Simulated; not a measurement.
# Nb2O8B2, r2SCAN: a self-consistent calculation at fixed positions

Program: an electronic-structure code (development build), plane waves with its own PAW datasets. The cell is a crystal's, with a point defect. It was generated, and needn't be a real material.

## Input

Lengths are in Å, energies in eV and positions fractional. Keys for the starting density, mixing and convergence are left out.

```yaml
crystal:
  lattice:
    - [-3.152067, 3.046385, 2.644234]
    - [3.140456, -3.186898, 2.790512]
    - [2.96988, 3.004712, -2.803687]
  atoms:
    - { symbol: Nb, position: [0.877163, 0.129752, 0.761448], spin: 1.0 }
    - { symbol: Nb, position: [0.130413, 0.871202, 0.251198], spin: 1.0 }
    - { symbol: O, position: [0.621511, 0.371193, 0.24678] }
    - { symbol: B, position: [0.379839, 0.621204, 0.746298] }
    - { symbol: O, position: [0.27795, 0.203307, 0.077686] }
    - { symbol: B, position: [0.19976, 0.630989, 0.928097] }
    - { symbol: O, position: [0.641587, 0.206905, 0.433777] }
    - { symbol: O, position: [0.195924, 0.261133, 0.563154] }
    - { symbol: O, position: [0.734354, 0.799952, 0.93723] }
    - { symbol: O, position: [0.801019, 0.719923, 0.426391] }
    - { symbol: O, position: [0.372744, 0.806983, 0.576566] }
    - { symbol: O, position: [0.793907, 0.363977, 0.073387] }
kpoints:
  mp_grid: { grid: [5, 5, 4], shift: [0.5, 0.0, 0.5] }
magnetization:
  spin_polarized: true
scf:
  occupations: { method: methfessel_paxton, width: 0.011 }
hamiltonian:
  pseudopotentials: { kind: paw }
  xc: r2scan
basis:
  ecutwfc: 500
```

## Result

- Free energy: -13972.8433 eV per cell, -1164.4036 eV per atom (its zero depends on the PAW datasets)
- Energy extrapolated to zero smearing: -13972.8433 eV per cell
- Valence electrons: 80
- k-points at the start of the run: 50
- Spin: collinear
- Total spin moment of the cell: about 0.0 μB

Electrons near each atom are the smooth valence density's integral over a sphere (radii in Å: Nb 1.40, O 0.95, B 1.15). The spheres may overlap, only waves up to 11 Å⁻¹ are summed, and the values aren't ionic charges. The spin moments are the program's own, from other spheres that don't overlap.

| Atom | Electrons | Spin moment, μB |
|---|---|---|
| Nb 1 | 12.20 | 0.03 |
| Nb 2 | 12.36 | 0.00 |
| O 3 | 6.19 | 0.01 |
| B 4 | 5.12 | 0.00 |
| O 5 | 6.00 | -0.01 |
| B 6 | 3.56 | 0.00 |
| O 7 | 5.90 | 0.02 |
| O 8 | 5.96 | 0.01 |
| O 9 | 6.00 | -0.01 |
| O 10 | 5.90 | 0.00 |
| O 11 | 5.97 | -0.02 |
| O 12 | 5.94 | 0.02 |

Long-wave Fourier components of the smooth valence density, as the integral over the cell of the density times exp(-iG·r), in electrons:

| h k l | d, Å | Re | Im |
|---|---|---|---|
| 1 -1 0 | 4.426 | 1.84 | -4.76 |
| 0 0 1 | 4.168 | -2.21 | -4.55 |
| 0 1 -1 | 4.146 | -4.42 | -5.01 |
| 1 0 -1 | 4.069 | 5.91 | 1.55 |
| 0 1 0 | 4.043 | 7.55 | -4.58 |
| 1 0 0 | 3.936 | 4.54 | 4.87 |
| 1 -1 -1 | 3.051 | 27.2 | -1.37 |
| 1 -1 1 | 3.018 | -22.1 | 0.47 |
| 1 1 -1 | 2.715 | -2.36 | 2.05 |
| 1 -2 1 | 2.515 | 3.35 | -4.24 |
| 1 -2 0 | 2.501 | 1.28 | 1.08 |
| 2 -1 -1 | 2.464 | -6.54 | 0.24 |
| 2 -1 0 | 2.425 | 4.16 | -0.70 |
| 0 1 -2 | 2.423 | 4.17 | -0.86 |

This state isn't known to be the ground state.
